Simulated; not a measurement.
# Mn2Fe4O8, PBE +U: a self-consistent calculation at fixed positions

Program: an electronic-structure code (development build), plane waves with its own PAW datasets. The cell is strained, with displaced atoms. It was generated, and needn't be a real material.

## Input

Lengths are in Å, energies in eV and positions fractional. Keys for the starting density, mixing and convergence are left out.

```yaml
crystal:
  lattice:
    - [-0.086338, 4.155858, 4.332567]
    - [4.290402, -0.053027, 4.299256]
    - [4.263295, 4.095441, -0.025921]
  atoms:
    - { symbol: Mn, position: [0.010033, 0.006949, 0.004451] }
    - { symbol: Mn, position: [0.24448, 0.23866, 0.270733] }
    - { symbol: Fe, position: [0.623725, 0.640218, 0.613296] }
    - { symbol: Fe, position: [0.139954, 0.628955, 0.616063] }
    - { symbol: Fe, position: [0.60179, 0.627153, 0.140548] }
    - { symbol: Fe, position: [0.631276, 0.131322, 0.612642] }
    - { symbol: O, position: [0.379741, 0.374609, 0.368919] }
    - { symbol: O, position: [0.36562, 0.878756, 0.880415] }
    - { symbol: O, position: [0.370478, 0.36729, 0.881471] }
    - { symbol: O, position: [0.862601, 0.388389, 0.877694] }
    - { symbol: O, position: [0.881424, 0.352869, 0.373984] }
    - { symbol: O, position: [0.865716, 0.869627, 0.886311] }
    - { symbol: O, position: [0.36758, 0.886171, 0.375745] }
    - { symbol: O, position: [0.904744, 0.873828, 0.360503] }
kpoints:
  mp_grid: { grid: [4, 4, 4], shift: [0.5, 0.5, 0.5] }
magnetization:
  spin_polarized: true
scf:
  occupations: { method: gaussian, width: 0.1519 }
hamiltonian:
  pseudopotentials: { kind: paw }
  xc: pbe
  hubbard:
    projectors: all-electron-ortho-atomic
    sites: [{ species: Mn, l: d, u: 5.76, j: 0.85 }]
basis:
  ecutwfc: 420
```

## Result

- Free energy: -30251.3512 eV per cell, -2160.8108 eV per atom (its zero depends on the PAW datasets)
- Energy extrapolated to zero smearing: -30251.3378 eV per cell
- Valence electrons: 142
- k-points at the start of the run: 32
- Spin: collinear
- Total spin moment of the cell: about 10.0 μB

Electrons near each atom are the smooth valence density's integral over a sphere (radii in Å: Mn 1.40, Fe 1.40, O 0.95). The spheres may overlap, only waves up to 11 Å⁻¹ are summed, and the values aren't ionic charges. The spin moments are the program's own, from other spheres that don't overlap.

| Atom | Electrons | Spin moment, μB |
|---|---|---|
| Mn 1 | 15.64 | -3.25 |
| Mn 2 | 15.78 | -3.23 |
| Fe 3 | 15.26 | 3.58 |
| Fe 4 | 15.40 | 3.64 |
| Fe 5 | 15.42 | 3.65 |
| Fe 6 | 15.38 | 3.64 |
| O 7 | 5.75 | 0.28 |
| O 8 | 5.72 | 0.29 |
| O 9 | 5.65 | 0.33 |
| O 10 | 5.66 | 0.31 |
| O 11 | 5.70 | 0.31 |
| O 12 | 5.64 | 0.32 |
| O 13 | 5.78 | 0.27 |
| O 14 | 5.75 | 0.28 |

Long-wave Fourier components of the smooth valence density, as the integral over the cell of the density times exp(-iG·r), in electrons:

| h k l | d, Å | Re | Im |
|---|---|---|---|
| 1 0 0 | 4.994 | -7.52 | 3.03 |
| 0 1 0 | 4.944 | -4.22 | 6.44 |
| 0 0 1 | 4.898 | -10.0 | 2.38 |
| 1 1 1 | 4.861 | -7.49 | -9.05 |
| 1 1 0 | 4.329 | 3.94 | -2.62 |
| 0 1 1 | 4.319 | 0.23 | -0.24 |
| 1 0 1 | 4.151 | 0.30 | 0.08 |
| 1 0 -1 | 3.078 | 21.2 | -0.09 |
| 1 2 1 | 3.037 | 20.4 | 1.25 |
| 1 -1 0 | 3.034 | 20.6 | 1.33 |
| 2 1 1 | 2.998 | 20.1 | 0.02 |
| 0 1 -1 | 2.994 | 20.2 | 0.99 |
| 1 1 2 | 2.954 | 20.1 | -2.36 |
| 1 -1 -1 | 2.625 | 23.2 | 24.2 |

This state isn't known to be the ground state.
